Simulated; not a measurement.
# B12, a composed functional: a self-consistent calculation at fixed positions

Program: an electronic-structure code (development build), plane waves with its own PAW datasets. The cell matches entry 9011036 of the Crystallography Open Database, at 1.016 times its volume per atom.

## Input

Lengths are in Å, energies in eV and positions fractional. Keys for the starting density, mixing and convergence are left out.

```yaml
crystal:
  lattice:
    - [2.46662546, 1.42410933, 4.21055178]
    - [-2.46662546, 1.42410933, 4.21055178]
    - [0.0, -2.84821866, 4.21055178]
  atoms:
    - { symbol: B, position: [0.0104, 0.6573, 0.0104] }
    - { symbol: B, position: [0.0104, 0.0104, 0.6573] }
    - { symbol: B, position: [0.6573, 0.0104, 0.0104] }
    - { symbol: B, position: [0.9896, 0.3427, 0.9896] }
    - { symbol: B, position: [0.3427, 0.9896, 0.9896] }
    - { symbol: B, position: [0.9896, 0.9896, 0.3427] }
    - { symbol: B, position: [0.2206, 0.6323, 0.2206] }
    - { symbol: B, position: [0.2206, 0.2206, 0.6323] }
    - { symbol: B, position: [0.6323, 0.2206, 0.2206] }
    - { symbol: B, position: [0.7794, 0.3677, 0.7794] }
    - { symbol: B, position: [0.3677, 0.7794, 0.7794] }
    - { symbol: B, position: [0.7794, 0.7794, 0.3677] }
kpoints:
  mp_grid: { grid: [5, 5, 5], shift: [0.5, 0.5, 0.5] }
magnetization:
  spin_polarized: false
scf:
  occupations: { method: fermi_dirac }
  lower_state_search: "off"
hamiltonian:
  pseudopotentials: { kind: paw }
  xc:
    exchange: { pbe: { weight: 1.0, kappa: 0.61, mu: 0.2626 } }
    correlation: lyp
basis:
  ecutwfc: 420
```

## Result

- Free energy: -1877.7181 eV per cell, -156.4765 eV per atom (its zero depends on the PAW datasets)
- Energy extrapolated to zero smearing: -1877.7181 eV per cell
- Valence electrons: 36
- k-points at the start of the run: 19
- Spin: not polarised

Electrons near each atom are the smooth valence density's integral over a sphere (radii in Å: B 1.15). The spheres may overlap, only waves up to 11 Å⁻¹ are summed, and the values aren't ionic charges.

| Atom | Electrons |
|---|---|
| B 1 | 3.66 |
| B 2 | 3.66 |
| B 3 | 3.66 |
| B 4 | 3.66 |
| B 5 | 3.66 |
| B 6 | 3.66 |
| B 7 | 3.41 |
| B 8 | 3.41 |
| B 9 | 3.41 |
| B 10 | 3.41 |
| B 11 | 3.41 |
| B 12 | 3.41 |

Long-wave Fourier components of the smooth valence density, as its integral over the cell times exp(-iG·r), in electrons:

| h k l | d, Å | Re | Im |
|---|---|---|---|
| 1 1 1 | 4.211 | 5.20 | 0.00 |
| 0 1 0 | 4.047 | 4.71 | 0.00 |
| 1 0 0 | 4.047 | 4.71 | 0.00 |
| 0 0 1 | 4.047 | 4.71 | 0.00 |
| 0 1 1 | 3.539 | 0.92 | 0.00 |
| 1 0 1 | 3.539 | 0.92 | 0.00 |
| 1 1 0 | 3.539 | 0.92 | 0.00 |
| 1 2 1 | 2.539 | -4.44 | 0.00 |
| 2 1 1 | 2.539 | -4.44 | 0.00 |
| 1 1 2 | 2.539 | -4.44 | 0.00 |
| 0 1 -1 | 2.467 | -2.02 | 0.00 |
| 1 0 -1 | 2.467 | -2.02 | 0.00 |
| 1 -1 0 | 2.467 | -2.02 | 0.00 |
| 1 2 2 | 2.175 | -1.10 | 0.00 |

This state isn't known to be the ground state.
